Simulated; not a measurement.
# ThGa2, a composed functional: a self-consistent calculation at fixed positions

Program: an electronic-structure code (development build), plane waves with its own PAW datasets. The cell matches entry 1523446 of the Crystallography Open Database, at 1.018 times its volume per atom.

## Input

Lengths are in Å, energies in eV and positions fractional. Keys for the starting density, mixing and convergence are left out.

```yaml
crystal:
  lattice:
    - [2.136812, 3.701064, 0.0]
    - [-2.136812, 3.701064, 0.0]
    - [0.0, 0.0, 4.277646]
  atoms:
    - { symbol: Th, position: [0.0, 0.0, 0.0] }
    - { symbol: Ga, position: [0.3333, 0.3334, 0.5] }
    - { symbol: Ga, position: [0.6666, 0.6667, 0.5] }
kpoints:
  mp_grid: { grid: [5, 5, 4], shift: [0.0, 0.0, 0.5] }
magnetization:
  spin_polarized: false
scf:
  occupations: { method: fermi_dirac }
  lower_state_search: "off"
hamiltonian:
  pseudopotentials: { kind: paw }
  xc: { exchange: rpw86, correlation: lda }
basis:
  ecutwfc: 420
```

## Result

- Free energy: -21133.7407 eV per cell, -7044.5802 eV per atom (its zero depends on the PAW datasets)
- Energy extrapolated to zero smearing: -21133.7213 eV per cell
- Valence electrons: 38
- k-points at the start of the run: 18
- Spin: not polarised

Electrons near each atom are the smooth valence density's integral over a sphere (radii in Å: Th 1.40, Ga 1.40). The spheres may overlap, only waves up to 11 Å⁻¹ are summed, and the values aren't ionic charges.

| Atom | Electrons |
|---|---|
| Th 1 | 8.49 |
| Ga 2 | 12.36 |
| Ga 3 | 12.36 |

Long-wave Fourier components of the smooth valence density, as its integral over the cell times exp(-iG·r), in electrons:

| h k l | d, Å | Re | Im |
|---|---|---|---|
| 0 0 1 | 4.278 | -14.8 | 0.00 |
| 0 1 0 | 3.701 | -4.76 | 0.00 |
| 1 0 0 | 3.701 | -4.76 | 0.00 |
| 1 1 0 | 3.701 | -4.75 | 0.00 |
| 0 1 1 | 2.799 | 12.0 | 0.00 |
| 0 1 -1 | 2.799 | 12.0 | 0.00 |
| 1 0 1 | 2.799 | 12.0 | 0.00 |
| 1 0 -1 | 2.799 | 12.0 | 0.00 |
| 1 1 1 | 2.799 | 12.0 | 0.00 |
| 1 1 -1 | 2.799 | 12.0 | 0.00 |
| 0 0 2 | 2.139 | 15.9 | 0.00 |
| 1 -1 0 | 2.137 | 16.0 | 0.01 |
| 1 2 0 | 2.137 | 16.0 | 0.00 |
| 2 1 0 | 2.137 | 16.0 | 0.00 |

This state isn't known to be the ground state.
